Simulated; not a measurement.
# Co2F6K2, LDA +U: a self-consistent calculation at fixed positions

Program: an electronic-structure code (development build), plane waves with its own PAW datasets. The cell is a known structure type with other elements put in, at an estimated volume. It was generated, and needn't be a real material.

## Input

Lengths are in Å, energies in eV and positions fractional. Keys for the starting density, mixing and convergence are left out.

```yaml
crystal:
  lattice:
    - [4.1975031, 0.0, 0.0]
    - [0.0, 4.1975031, 0.0]
    - [0.0, 0.0, 8.39500621]
  symmetry: { detect: false, time_reversal: true }
  atoms:
    - { symbol: Co, position: [0.0, 0.0, 0.0], spin: 3.0 }
    - { symbol: Co, position: [0.0, 0.0, 0.5], spin: -3.0 }
    - { symbol: F, position: [0.5, 0.0, 0.0] }
    - { symbol: F, position: [0.5, 0.0, 0.5] }
    - { symbol: F, position: [0.0, 0.5, 0.0] }
    - { symbol: F, position: [0.0, 0.5, 0.5] }
    - { symbol: F, position: [0.0, 0.0, 0.25] }
    - { symbol: F, position: [0.0, 0.0, 0.75] }
    - { symbol: K, position: [0.5, 0.5, 0.25] }
    - { symbol: K, position: [0.5, 0.5, 0.75] }
kpoints:
  mp_grid: { grid: [4, 4, 2], shift: [0.5, 0.5, 0.5] }
magnetization:
  spin_polarized: true
scf:
  occupations: { method: fermi_dirac, width: 0.0175 }
hamiltonian:
  pseudopotentials: { kind: paw }
  xc: lda
  hubbard:
    projectors: all-electron-ortho-atomic
    sites: [{ species: Co, l: d, u_eff: 5.2 }]
basis:
  ecutwfc: 420
```

## Result

- Free energy: -17882.6270 eV per cell, -1788.2627 eV per atom (its zero depends on the PAW datasets)
- Energy extrapolated to zero smearing: -17882.6270 eV per cell
- Valence electrons: 94
- k-points at the start of the run: 16
- Spin: collinear
- Total spin moment of the cell: about 0.0 μB

Electrons near each atom are the smooth valence density's integral over a sphere (radii in Å: Co 1.39, F 0.96, K 1.40). The spheres may overlap, only waves up to 11 Å⁻¹ are summed, and the values aren't ionic charges. The spin moments are the program's own, from other spheres that don't overlap.

| Atom | Electrons | Spin moment, μB |
|---|---|---|
| Co 1 | 16.21 | 2.65 |
| Co 2 | 16.21 | -2.65 |
| F 3 | 6.67 | 0.05 |
| F 4 | 6.67 | -0.05 |
| F 5 | 6.67 | 0.05 |
| F 6 | 6.67 | -0.05 |
| F 7 | 6.67 | 0.00 |
| F 8 | 6.67 | 0.00 |
| K 9 | 7.82 | 0.00 |
| K 10 | 7.82 | 0.00 |

Long-wave Fourier components of the smooth valence density, as its integral over the cell times exp(-iG·r), in electrons:

| h k l | d, Å | Re | Im |
|---|---|---|---|
| 0 0 2 | 4.197 | 27.8 | 0.00 |
| 0 1 0 | 4.197 | 27.8 | 0.00 |
| 1 0 0 | 4.197 | 27.8 | 0.00 |
| 1 0 1 | 3.754 | 0.03 | 0.00 |
| 1 0 -1 | 3.754 | -0.03 | 0.00 |
| 0 1 2 | 2.968 | 23.7 | 0.00 |
| 0 1 -2 | 2.968 | 23.6 | 0.00 |
| 1 0 2 | 2.968 | 23.6 | 0.00 |
| 1 0 -2 | 2.968 | 23.6 | 0.00 |
| 1 1 0 | 2.968 | 23.6 | 0.00 |
| 1 -1 0 | 2.968 | 23.6 | 0.00 |
| 1 1 1 | 2.798 | 0.06 | 0.00 |
| 1 1 -1 | 2.798 | 0.04 | 0.00 |
| 1 -1 1 | 2.798 | -0.04 | 0.00 |

This state isn't known to be the ground state.
